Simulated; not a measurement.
# F4Sn, a composed functional: a self-consistent calculation at fixed positions

Program: an electronic-structure code (development build), plane waves with its own PAW datasets. The cell is a known structure type with other elements put in, at an estimated volume, with no exact symmetry. It was generated, and needn't be a real material.

## Input

Lengths are in Å, energies in eV and positions fractional. Keys for the starting density, mixing and convergence are left out.

```yaml
crystal:
  lattice:
    - [-2.9636349, 2.89276565, 2.97976884]
    - [2.8871257, -2.88892739, 2.89942238]
    - [2.99623199, 2.92152548, -2.97593058]
  atoms:
    - { symbol: F, position: [0.339789, 0.331685, 0.353276] }
    - { symbol: F, position: [0.645135, 0.007701, 0.984644] }
    - { symbol: F, position: [0.97745, 0.992864, 0.630885] }
    - { symbol: F, position: [0.009968, 0.644907, 0.996098] }
    - { symbol: Sn, position: [0.995353, 0.996549, 0.985206] }
kpoints:
  mp_grid: { grid: [4, 5, 4], shift: [0.5, 0.5, 0.0] }
magnetization:
  spin_polarized: false
scf:
  occupations: { method: fermi_dirac }
  lower_state_search: "off"
hamiltonian:
  pseudopotentials: { kind: paw }
  xc:
    exchange: { pbe: { weight: 1.0, kappa: 1.088, mu: 0.2432 } }
    correlation: lyp
basis:
  ecutwfc: 420
```

## Result

- Free energy: -9295.8397 eV per cell, -1859.1679 eV per atom (its zero depends on the PAW datasets)
- Energy extrapolated to zero smearing: -9295.8397 eV per cell
- Valence electrons: 42
- k-points at the start of the run: 40
- Spin: not polarised

Electrons near each atom are the smooth valence density's integral over a sphere (radii in Å: F 0.96, Sn 1.40). The spheres may overlap, only waves up to 11 Å⁻¹ are summed, and the values aren't ionic charges.

| Atom | Electrons |
|---|---|
| F 1 | 6.79 |
| F 2 | 6.77 |
| F 3 | 6.78 |
| F 4 | 6.77 |
| Sn 5 | 13.86 |

Long-wave Fourier components of the smooth valence density, as its integral over the cell times exp(-iG·r), in electrons:

| h k l | d, Å | Re | Im |
|---|---|---|---|
| 1 0 -1 | 4.213 | 15.4 | -0.48 |
| 0 0 1 | 4.158 | 14.1 | 1.26 |
| 1 0 0 | 4.137 | 15.0 | 0.44 |
| 0 1 -1 | 4.130 | 14.3 | -0.48 |
| 1 -1 0 | 4.112 | 13.9 | 0.42 |
| 0 1 0 | 4.104 | 15.3 | -0.32 |
| 1 -1 -1 | 2.941 | -5.22 | -0.04 |
| 1 1 -1 | 2.939 | -2.77 | -0.57 |
| 1 -1 1 | 2.907 | -7.03 | -0.15 |
| 1 0 -2 | 2.426 | 5.02 | 11.0 |
| 1 1 -2 | 2.420 | 5.66 | 13.3 |
| 2 0 -1 | 2.413 | 5.44 | -14.0 |
| 2 -1 -1 | 2.409 | 4.24 | -12.3 |
| 0 1 -2 | 2.400 | 4.53 | 9.87 |

This state isn't known to be the ground state.
